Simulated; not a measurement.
# LiIrF6, HSE06: a self-consistent calculation at fixed positions

Program: an electronic-structure code (development build), plane waves with its own PAW datasets. The cell is strained, with displaced atoms. It was generated, and needn't be a real material.

## Input

Lengths are in Å, energies in eV and positions fractional. Keys for the starting density, mixing and convergence are left out.

```yaml
crystal:
  lattice:
    - [2.5077, 4.367892, -0.00779]
    - [-2.48536, 4.354994, -0.015886]
    - [-2.485542, 1.435096, 4.469195]
  atoms:
    - { symbol: Li, position: [0.48532, 0.009913, 0.500809] }
    - { symbol: Ir, position: [0.998656, 0.998754, 0.989983] }
    - { symbol: F, position: [0.241469, 0.123008, 0.759005] }
    - { symbol: F, position: [0.624902, 0.493468, 0.743126] }
    - { symbol: F, position: [0.892398, 0.887752, 0.766408] }
    - { symbol: F, position: [0.763296, 0.866935, 0.252204] }
    - { symbol: F, position: [0.340012, 0.531345, 0.236748] }
    - { symbol: F, position: [0.108894, 0.131806, 0.25468] }
kpoints:
  mp_grid: { grid: [3, 3, 2], shift: [0, 0, 0] }
magnetization:
  spin_polarized: false
scf:
  occupations: { method: fermi_dirac }
hamiltonian:
  pseudopotentials: { kind: paw }
  xc: hse06
basis:
  ecutwfc: 420
```

## Result

The hybrid ran on the mesh above. Its free energy and density were then corrected to a 4×5×4 mesh, by adding the change that a PBE run showed between the two meshes.

- Free energy: -16987.3270 eV per cell, -2123.4159 eV per atom (its zero depends on the PAW datasets)
- Valence electrons: 62
- k-points at the start of the run: 10
- Spin: not polarised

Electrons near each atom are the smooth valence density's integral over a sphere (radii in Å: Li 1.40, Ir 1.40, F 0.96). The spheres may overlap, only waves up to 11 Å⁻¹ are summed, and the values aren't ionic charges.

| Atom | Electrons |
|---|---|
| Li 1 | 3.54 |
| Ir 2 | 17.29 |
| F 3 | 6.79 |
| F 4 | 6.75 |
| F 5 | 6.88 |
| F 6 | 6.75 |
| F 7 | 6.81 |
| F 8 | 6.72 |

Long-wave Fourier components of the smooth valence density, as the integral over the cell of the density times exp(-iG·r), in electrons:

| h k l | d, Å | Re | Im |
|---|---|---|---|
| 0 0 1 | 4.477 | 11.4 | 0.69 |
| 1 1 0 | 4.155 | 12.0 | 0.06 |
| 1 0 0 | 4.133 | 12.7 | -1.02 |
| 0 1 1 | 4.109 | 12.1 | 1.86 |
| 1 1 1 | 3.649 | 18.6 | 3.17 |
| 1 0 -1 | 3.647 | 18.0 | 0.36 |
| 0 1 0 | 3.645 | 18.1 | 0.57 |
| 1 1 -1 | 2.668 | 5.77 | -0.52 |
| 1 0 1 | 2.657 | 6.37 | -0.74 |
| 0 1 2 | 2.645 | 5.92 | 3.33 |
| 2 1 0 | 2.518 | -2.35 | 0.91 |
| 1 2 1 | 2.507 | -4.29 | 2.11 |
| 1 -1 -1 | 2.497 | -5.23 | -1.21 |
| 0 1 -1 | 2.287 | 4.51 | -0.52 |

This state isn't known to be the ground state.
